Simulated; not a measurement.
# Cs2B2Hg2Se6, a composed functional: a self-consistent calculation at fixed positions

Program: an electronic-structure code (development build), plane waves with its own PAW datasets. The cell is a known structure type with other elements put in, then strained and with its atoms displaced. It was generated, and needn't be a real material.

## Input

Lengths are in Å, energies in eV and positions fractional. Keys for the starting density, mixing and convergence are left out.

```yaml
crystal:
  lattice:
    - [4.015238, -0.002757, -0.017443]
    - [2.012737, -7.461049, -0.002301]
    - [0.045334, 0.008989, -10.519861]
  atoms:
    - { symbol: Cs, position: [0.73751, 0.508908, 0.751801] }
    - { symbol: Cs, position: [0.242048, 0.486569, 0.243433] }
    - { symbol: B, position: [0.002843, 0.999429, 0.997329] }
    - { symbol: B, position: [0.004627, 0.993243, 0.495354] }
    - { symbol: Hg, position: [0.44191, 0.081265, 0.750379] }
    - { symbol: Hg, position: [0.565518, 0.901774, 0.246749] }
    - { symbol: Se, position: [0.37682, 0.24868, 0.951655] }
    - { symbol: Se, position: [0.620668, 0.756935, 0.459541] }
    - { symbol: Se, position: [0.651539, 0.740884, 0.035849] }
    - { symbol: Se, position: [0.390286, 0.251965, 0.537167] }
    - { symbol: Se, position: [0.047171, 0.88303, 0.745063] }
    - { symbol: Se, position: [0.93435, 0.126835, 0.242171] }
kpoints:
  mp_grid: { grid: [5, 3, 2], shift: [0.5, 0.5, 0.5] }
magnetization:
  spin_polarized: false
scf:
  occupations: { method: gaussian, width: 0.1562 }
  lower_state_search: "off"
hamiltonian:
  pseudopotentials: { kind: paw }
  xc: { exchange: { rpbe: 0.32, rpw86: 0.68 }, correlation: lda }
basis:
  ecutwfc: 420
```

## Result

- Free energy: -72995.7298 eV per cell, -6082.9775 eV per atom (its zero depends on the PAW datasets)
- Energy extrapolated to zero smearing: -72995.6958 eV per cell
- Valence electrons: 160
- k-points at the start of the run: 15
- Spin: not polarised

Electrons near each atom are the smooth valence density's integral over a sphere (radii in Å: Cs 1.40, B 1.15, Hg 1.40, Se 1.40). The spheres may overlap, only waves up to 11 Å⁻¹ are summed, and the values aren't ionic charges.

| Atom | Electrons |
|---|---|
| Cs 1 | 6.74 |
| Cs 2 | 6.75 |
| B 3 | 1.99 |
| B 4 | 1.99 |
| Hg 5 | 18.86 |
| Hg 6 | 18.79 |
| Se 7 | 14.97 |
| Se 8 | 14.94 |
| Se 9 | 14.94 |
| Se 10 | 14.90 |
| Se 11 | 15.10 |
| Se 12 | 15.01 |

Long-wave Fourier components of the smooth valence density, as its integral over the cell times exp(-iG·r), in electrons:

| h k l | d, Å | Re | Im |
|---|---|---|---|
| 0 0 1 | 10.520 | 0.97 | 0.84 |
| 0 1 0 | 7.460 | 42.7 | 0.82 |
| 0 1 -1 | 6.090 | -13.3 | -1.93 |
| 0 1 1 | 6.080 | 11.4 | 1.26 |
| 0 0 2 | 5.260 | -20.4 | -0.62 |
| 0 1 -2 | 4.302 | -32.4 | 0.86 |
| 0 1 2 | 4.295 | -30.6 | -0.63 |
| 1 1 0 | 3.878 | -38.8 | 1.82 |
| 1 0 0 | 3.876 | -35.7 | 3.99 |
| 0 2 0 | 3.730 | -24.2 | 1.40 |
| 1 1 1 | 3.648 | -16.8 | -0.36 |
| 1 0 1 | 3.647 | 22.1 | 0.04 |
| 1 1 -1 | 3.630 | 13.4 | -0.82 |
| 1 0 -1 | 3.627 | -17.3 | 2.62 |

This state isn't known to be the ground state.
